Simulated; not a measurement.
# Ag2S4Al2, PBEsol: a self-consistent calculation at fixed positions

Program: an electronic-structure code (development build), plane waves with its own PAW datasets. The cell is a known structure type with other elements put in, at an estimated volume. It was generated, and needn't be a real material.

## Input

Lengths are in Å, energies in eV and positions fractional. Keys for the starting density, mixing and convergence are left out.

```yaml
crystal:
  lattice:
    - [0.0, 5.756323, 0.0]
    - [5.756323, 0.0, 0.0]
    - [2.878162, 2.878162, -5.194801]
  atoms:
    - { symbol: Ag, position: [0.0, 0.0, 0.0] }
    - { symbol: Ag, position: [0.75, 0.25, 0.5] }
    - { symbol: S, position: [0.375, 0.395, 0.75] }
    - { symbol: S, position: [0.605, 0.125, 0.25] }
    - { symbol: S, position: [0.875, 0.855, 0.75] }
    - { symbol: S, position: [0.145, 0.625, 0.25] }
    - { symbol: Al, position: [0.5, 0.5, 0.0] }
    - { symbol: Al, position: [0.25, 0.75, 0.5] }
kpoints:
  mp_grid: { grid: [4, 4, 4], shift: [0.0, 0.0, 0.5] }
magnetization:
  spin_polarized: false
scf:
  occupations: { method: gaussian, width: 0.2924 }
  lower_state_search: "off"
hamiltonian:
  pseudopotentials: { kind: paw }
  xc: pbesol
basis:
  ecutwfc: 420
```

## Result

- Free energy: -19638.9003 eV per cell, -2454.8625 eV per atom (its zero depends on the PAW datasets)
- Energy extrapolated to zero smearing: -19638.9003 eV per cell
- Valence electrons: 68
- k-points at the start of the run: 11
- Spin: not polarised

Electrons near each atom are the smooth valence density's integral over a sphere (radii in Å: Ag 1.40, S 1.32, Al 1.40). The spheres may overlap, only waves up to 11 Å⁻¹ are summed, and the values aren't ionic charges.

| Atom | Electrons |
|---|---|
| Ag 1 | 18.15 |
| Ag 2 | 18.15 |
| S 3 | 5.43 |
| S 4 | 5.43 |
| S 5 | 5.43 |
| S 6 | 5.43 |
| Al 7 | 2.19 |
| Al 8 | 2.19 |

Long-wave Fourier components of the smooth valence density, as its integral over the cell times exp(-iG·r), in electrons:

| h k l | d, Å | Re | Im |
|---|---|---|---|
| 1 0 1 | 5.035 | 13.9 | -13.9 |
| 0 1 0 | 5.035 | 13.9 | -13.9 |
| 0 1 1 | 5.035 | 13.9 | 13.9 |
| 1 0 0 | 5.035 | 13.9 | 13.9 |
| 1 1 2 | 3.204 | 27.5 | -11.6 |
| 1 -1 1 | 3.204 | 27.5 | 11.6 |
| 1 1 0 | 3.204 | 27.5 | 11.6 |
| 1 -1 -1 | 3.204 | 27.5 | -11.6 |
| 0 1 2 | 2.967 | 12.6 | -12.6 |
| 1 0 2 | 2.967 | 12.6 | 12.6 |
| 0 1 -1 | 2.967 | 12.6 | 12.6 |
| 1 0 -1 | 2.967 | 12.6 | -12.6 |
| 0 2 1 | 2.878 | 15.7 | 0.00 |
| 2 0 1 | 2.878 | 15.7 | 0.00 |

This state isn't known to be the ground state.
